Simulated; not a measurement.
# Tm2Sn2H2Ga2, PBE +U: a self-consistent calculation at fixed positions

Program: an electronic-structure code (development build), plane waves with its own PAW datasets. The cell is a known structure type with other elements put in, at an estimated volume. It was generated, and needn't be a real material.

## Input

Lengths are in Å, energies in eV and positions fractional. Keys for the starting density, mixing and convergence are left out.

```yaml
crystal:
  lattice:
    - [4.31027485, 0.0, 0.0]
    - [-4.31027386, 7.46562378, 0.0]
    - [0.0, 0.0, 4.9912999]
  atoms:
    - { symbol: Tm, position: [0.0, 0.0, 0.0], spin: 2.0 }
    - { symbol: Tm, position: [0.0, 0.5, 0.0], spin: -2.0 }
    - { symbol: Sn, position: [0.3333, 0.33335, 0.4521] }
    - { symbol: Sn, position: [0.3333, 0.83335, 0.4521] }
    - { symbol: H, position: [0.6667, 0.16665, 0.9366] }
    - { symbol: H, position: [0.6667, 0.66665, 0.9366] }
    - { symbol: Ga, position: [0.6667, 0.16665, 0.6006] }
    - { symbol: Ga, position: [0.6667, 0.66665, 0.6006] }
kpoints:
  mp_grid: { grid: [5, 3, 4], shift: [0.0, 0.0, 0.0] }
magnetization:
  spin_polarized: true
scf:
  occupations: { method: gaussian, width: 0.0133 }
hamiltonian:
  pseudopotentials: { kind: paw }
  xc: pbe
  hubbard:
    projectors: all-electron-ortho-atomic
    sites: [{ species: Tm, l: f, u_eff: 6.46 }]
basis:
  ecutwfc: 420
```

## Result

- Free energy: -45471.2042 eV per cell, -5683.9005 eV per atom (its zero depends on the PAW datasets)
- Energy extrapolated to zero smearing: -45471.2042 eV per cell
- Valence electrons: 102
- k-points at the start of the run: 31
- Spin: collinear
- Total spin moment of the cell: about 0.0 μB

Electrons near each atom are the smooth valence density's integral over a sphere (radii in Å: Tm 1.40, Sn 1.40, H 0.66, Ga 1.40). The spheres may overlap, only waves up to 11 Å⁻¹ are summed, and the values aren't ionic charges. The spin moments are the program's own, from other spheres that don't overlap.

| Atom | Electrons | Spin moment, μB |
|---|---|---|
| Tm 1 | 20.88 | 1.00 |
| Tm 2 | 20.88 | -1.00 |
| Sn 3 | 12.50 | 0.00 |
| Sn 4 | 12.50 | 0.00 |
| H 5 | 0.67 | 0.00 |
| H 6 | 0.67 | 0.00 |
| Ga 7 | 12.33 | 0.00 |
| Ga 8 | 12.33 | 0.00 |

Long-wave Fourier components of the smooth valence density, as its integral over the cell times exp(-iG·r), in electrons:

| h k l | d, Å | Re | Im |
|---|---|---|---|
| 0 0 1 | 4.991 | 1.23 | 7.20 |
| 0 2 0 | 3.733 | 14.6 | -2.09 |
| 1 0 0 | 3.733 | 14.6 | 2.09 |
| 1 -2 0 | 3.733 | 14.6 | -2.09 |
| 0 2 1 | 2.989 | 60.1 | -5.05 |
| 0 2 -1 | 2.989 | 32.1 | 1.27 |
| 1 0 1 | 2.989 | 32.1 | -1.27 |
| 1 0 -1 | 2.989 | 60.1 | 5.05 |
| 1 -2 1 | 2.989 | 60.1 | -5.06 |
| 1 -2 -1 | 2.989 | 32.2 | 1.27 |
| 0 0 2 | 2.496 | 45.3 | -7.02 |
| 1 2 0 | 2.155 | 52.2 | 0.00 |
| 1 -4 0 | 2.155 | 52.2 | 0.00 |
| 2 -2 0 | 2.155 | 52.2 | 0.00 |

This state isn't known to be the ground state. An open f shell has many self-consistent states, and a run often ends in a higher one.
